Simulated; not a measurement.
# N4W4, PBE with spin-orbit coupling: a self-consistent calculation at fixed positions

Program: an electronic-structure code (development build), plane waves with its own PAW datasets. The cell matches entry 1538664 of the Crystallography Open Database, at 0.972 times its volume per atom.

## Input

Lengths are in Å, energies in eV and positions fractional. Keys for the starting density, mixing and convergence are left out.

```yaml
crystal:
  lattice:
    - [4.090492, 0.0, 0.0]
    - [0.0, 4.090492, 0.0]
    - [0.0, 0.0, 4.090492]
  atoms:
    - { symbol: "N", position: [0.5, 0.0, 0.0] }
    - { symbol: "N", position: [0.0, 0.0, 0.5] }
    - { symbol: "N", position: [0.0, 0.5, 0.0] }
    - { symbol: "N", position: [0.5, 0.5, 0.5] }
    - { symbol: W, position: [0.0, 0.0, 0.0], spin: 1, spin_axis: [0.0, 0.0, 1.0] }
    - { symbol: W, position: [0.0, 0.5, 0.5], spin: 1, spin_axis: [0.0, 0.0, 1.0] }
    - { symbol: W, position: [0.5, 0.5, 0.0], spin: 1, spin_axis: [0.0, 0.0, 1.0] }
    - { symbol: W, position: [0.5, 0.0, 0.5], spin: 1, spin_axis: [0.0, 0.0, 1.0] }
kpoints:
  mp_grid: { grid: [5, 5, 5], shift: [0.5, 0.5, 0.5] }
magnetization:
  noncollinear: true
  spin_orbit: true
scf:
  occupations: { method: fermi_dirac }
hamiltonian:
  pseudopotentials: { kind: paw_fr }
  xc: pbe
basis:
  ecutwfc: 420
```

## Result

- Free energy: -43167.3713 eV per cell, -5395.9214 eV per atom (its zero depends on the PAW datasets)
- Energy extrapolated to zero smearing: -43167.2867 eV per cell
- Valence electrons: 76
- k-points at the start of the run: 18
- Spin: spinor wavefunctions, with every site's spin moment under 0.01 μB

Electrons near each atom are the smooth valence density's integral over a sphere (radii in Å: N 1.02, W 1.40). The spheres may overlap, only waves up to 11 Å⁻¹ are summed, and the values aren't ionic charges.

| Atom | Electrons |
|---|---|
| N 1 | 5.52 |
| N 2 | 5.52 |
| N 3 | 5.52 |
| N 4 | 5.52 |
| W 5 | 13.71 |
| W 6 | 13.71 |
| W 7 | 13.71 |
| W 8 | 13.71 |

Long-wave Fourier components of the smooth valence density, as its integral over the cell times exp(-iG·r), in electrons:

| h k l | d, Å | Re | Im |
|---|---|---|---|
| 1 1 1 | 2.362 | 10.6 | 0.00 |
| 1 1 -1 | 2.362 | 10.6 | 0.00 |
| 1 -1 1 | 2.362 | 10.6 | 0.00 |
| 1 -1 -1 | 2.362 | 10.6 | 0.00 |
| 0 0 2 | 2.045 | 25.2 | 0.00 |
| 0 2 0 | 2.045 | 25.2 | 0.00 |
| 2 0 0 | 2.045 | 25.2 | 0.00 |
| 0 2 2 | 1.446 | 10.3 | 0.00 |
| 0 2 -2 | 1.446 | 10.3 | 0.00 |
| 2 0 2 | 1.446 | 10.3 | 0.00 |
| 2 0 -2 | 1.446 | 10.3 | 0.00 |
| 2 2 0 | 1.446 | 10.3 | 0.00 |
| 2 -2 0 | 1.446 | 10.3 | 0.00 |

This state isn't known to be the ground state.
